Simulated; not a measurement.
# Cs4P6, PBE: a self-consistent calculation at fixed positions

Program: an electronic-structure code (development build), plane waves with its own PAW datasets. The cell is strained, with displaced atoms. It was generated, and needn't be a real material.

## Input

Lengths are in Å, energies in eV and positions fractional. Keys for the starting density, mixing and convergence are left out.

```yaml
crystal:
  lattice:
    - [-4.603205, 0.057681, 4.417038]
    - [5.025375, -0.015917, 4.863095]
    - [0.155735, 7.39092, 4.673252]
  atoms:
    - { symbol: Cs, position: [0.712839, 0.257839, 0.490302] }
    - { symbol: Cs, position: [0.272277, 0.743765, 0.464998] }
    - { symbol: P, position: [0.088587, 0.114195, 0.147111] }
    - { symbol: P, position: [0.269251, 0.259462, 0.864001] }
    - { symbol: P, position: [0.819342, 0.892583, 0.885778] }
    - { symbol: P, position: [0.748062, 0.685101, 0.191586] }
    - { symbol: P, position: [0.82654, 0.910475, 0.287009] }
    - { symbol: P, position: [0.143277, 0.111125, 0.714618] }
    - { symbol: Cs, position: [0.69233, 0.272024, 0.015912] }
    - { symbol: Cs, position: [0.292974, 0.71409, 0.000485] }
kpoints:
  mp_grid: { grid: [3, 3, 3], shift: [0.0, 0.0, 0.0] }
magnetization:
  spin_polarized: false
scf:
  occupations: { method: fermi_dirac, width: 0.0594 }
  lower_state_search: "off"
hamiltonian:
  pseudopotentials: { kind: paw }
  xc: pbe
basis:
  ecutwfc: 420
```

## Result

- Free energy: -27219.4630 eV per cell, -2721.9463 eV per atom (its zero depends on the PAW datasets)
- Energy extrapolated to zero smearing: -27219.4629 eV per cell
- Valence electrons: 66
- k-points at the start of the run: 14
- Spin: not polarised

Electrons near each atom are the smooth valence density's integral over a sphere (radii in Å: Cs 1.40, P 1.39). The spheres may overlap, only waves up to 11 Å⁻¹ are summed, and the values aren't ionic charges.

| Atom | Electrons |
|---|---|
| Cs 1 | 6.72 |
| Cs 2 | 6.71 |
| P 3 | 5.28 |
| P 4 | 4.69 |
| P 5 | 4.60 |
| P 6 | 4.65 |
| P 7 | 5.24 |
| P 8 | 4.62 |
| Cs 9 | 6.74 |
| Cs 10 | 6.73 |

Long-wave Fourier components of the smooth valence density, as its integral over the cell times exp(-iG·r), in electrons:

| h k l | d, Å | Re | Im |
|---|---|---|---|
| 0 0 1 | 7.369 | 8.48 | -4.10 |
| 0 1 0 | 6.324 | 7.89 | -0.97 |
| 0 1 1 | 6.305 | 7.88 | 0.02 |
| 1 0 1 | 5.888 | 8.82 | -0.81 |
| 1 0 0 | 5.814 | 2.20 | 1.68 |
| 1 -1 0 | 4.799 | -1.49 | 1.00 |
| 1 1 1 | 4.625 | -3.13 | -1.93 |
| 1 -1 1 | 4.051 | 6.45 | 2.09 |
| 0 1 -1 | 4.026 | -5.52 | -1.24 |
| 0 1 2 | 4.012 | -8.53 | 0.01 |
| 1 -1 -1 | 3.993 | 5.30 | -0.10 |
| 1 1 2 | 3.935 | 11.0 | 2.27 |
| 1 0 2 | 3.924 | -6.92 | -2.85 |
| 1 1 0 | 3.900 | 12.3 | 0.62 |

This state isn't known to be the ground state.
